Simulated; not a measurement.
# Mg4Si4Nd2, PBE +U: a self-consistent calculation at fixed positions

Program: an electronic-structure code (development build), plane waves with its own PAW datasets. The cell is a known structure type with other elements put in, at an estimated volume. It was generated, and needn't be a real material.

## Input

Lengths are in Å, energies in eV and positions fractional. Keys for the starting density, mixing and convergence are left out.

```yaml
crystal:
  lattice:
    - [4.20365491, 4.20365491, 0.0]
    - [4.20365491, -4.20365491, 0.0]
    - [0.0, 0.0, 5.70213446]
  atoms:
    - { symbol: Mg, position: [0.25, 0.75, 0.5] }
    - { symbol: Mg, position: [0.75, 0.25, 0.5] }
    - { symbol: Mg, position: [0.25, 0.25, 0.5] }
    - { symbol: Mg, position: [0.75, 0.75, 0.5] }
    - { symbol: Si, position: [0.0, 0.5, 0.24] }
    - { symbol: Si, position: [0.5, 0.0, 0.24] }
    - { symbol: Si, position: [0.0, 0.5, 0.76] }
    - { symbol: Si, position: [0.5, 0.0, 0.76] }
    - { symbol: Nd, position: [0.0, 0.0, 0.0], spin: 3.0 }
    - { symbol: Nd, position: [0.5, 0.5, 0.0], spin: -3.0 }
kpoints:
  mp_grid: { grid: [3, 3, 3], shift: [0.0, 0.0, 0.0] }
magnetization:
  spin_polarized: true
scf:
  occupations: { method: methfessel_paxton, width: 0.2098 }
hamiltonian:
  pseudopotentials: { kind: paw }
  xc: pbe
  hubbard:
    projectors: all-electron-ortho-atomic
    sites: [{ species: Nd, l: f, u_eff: 4.12 }]
basis:
  ecutwfc: 420
```

## Result

- Free energy: -24902.2119 eV per cell, -2490.2212 eV per atom (its zero depends on the PAW datasets)
- Energy extrapolated to zero smearing: -24902.2075 eV per cell
- Valence electrons: 84
- k-points at the start of the run: 14 (the crystal's symmetry wasn't imposed)
- Spin: collinear
- Total spin moment of the cell: about 0.0 μB

Electrons near each atom are the smooth valence density's integral over a sphere (radii in Å: Mg 1.40, Si 1.40, Nd 1.40). The spheres may overlap, only waves up to 11 Å⁻¹ are summed, and the values aren't ionic charges. The spin moments are the program's own, from other spheres that don't overlap.

| Atom | Electrons | Spin moment, μB |
|---|---|---|
| Mg 1 | 9.27 | 0.00 |
| Mg 2 | 9.27 | 0.00 |
| Mg 3 | 9.27 | 0.00 |
| Mg 4 | 9.27 | 0.00 |
| Si 5 | 3.38 | 0.00 |
| Si 6 | 3.38 | 0.00 |
| Si 7 | 3.38 | 0.00 |
| Si 8 | 3.38 | 0.00 |
| Nd 9 | 11.41 | 3.13 |
| Nd 10 | 11.41 | -3.13 |

Long-wave Fourier components of the smooth valence density, as its integral over the cell times exp(-iG·r), in electrons:

| h k l | d, Å | Re | Im |
|---|---|---|---|
| 0 0 1 | 5.702 | -12.8 | 0.00 |
| 1 1 0 | 4.204 | 9.52 | 0.00 |
| 1 -1 0 | 4.204 | 9.51 | 0.00 |
| 1 1 1 | 3.384 | 14.6 | 0.00 |
| 1 1 -1 | 3.384 | 14.6 | 0.00 |
| 1 -1 1 | 3.384 | 14.6 | 0.00 |
| 1 -1 -1 | 3.384 | 14.6 | 0.00 |
| 0 2 0 | 2.972 | -11.4 | 0.00 |
| 2 0 0 | 2.972 | -11.4 | 0.00 |
| 0 0 2 | 2.851 | 35.9 | 0.00 |
| 0 2 1 | 2.636 | 37.6 | 0.00 |
| 0 2 -1 | 2.636 | 37.6 | 0.00 |
| 2 0 1 | 2.636 | 37.6 | 0.00 |
| 2 0 -1 | 2.636 | 37.6 | 0.00 |

This state isn't known to be the ground state. An open f shell has many self-consistent states, and a run often ends in a higher one.
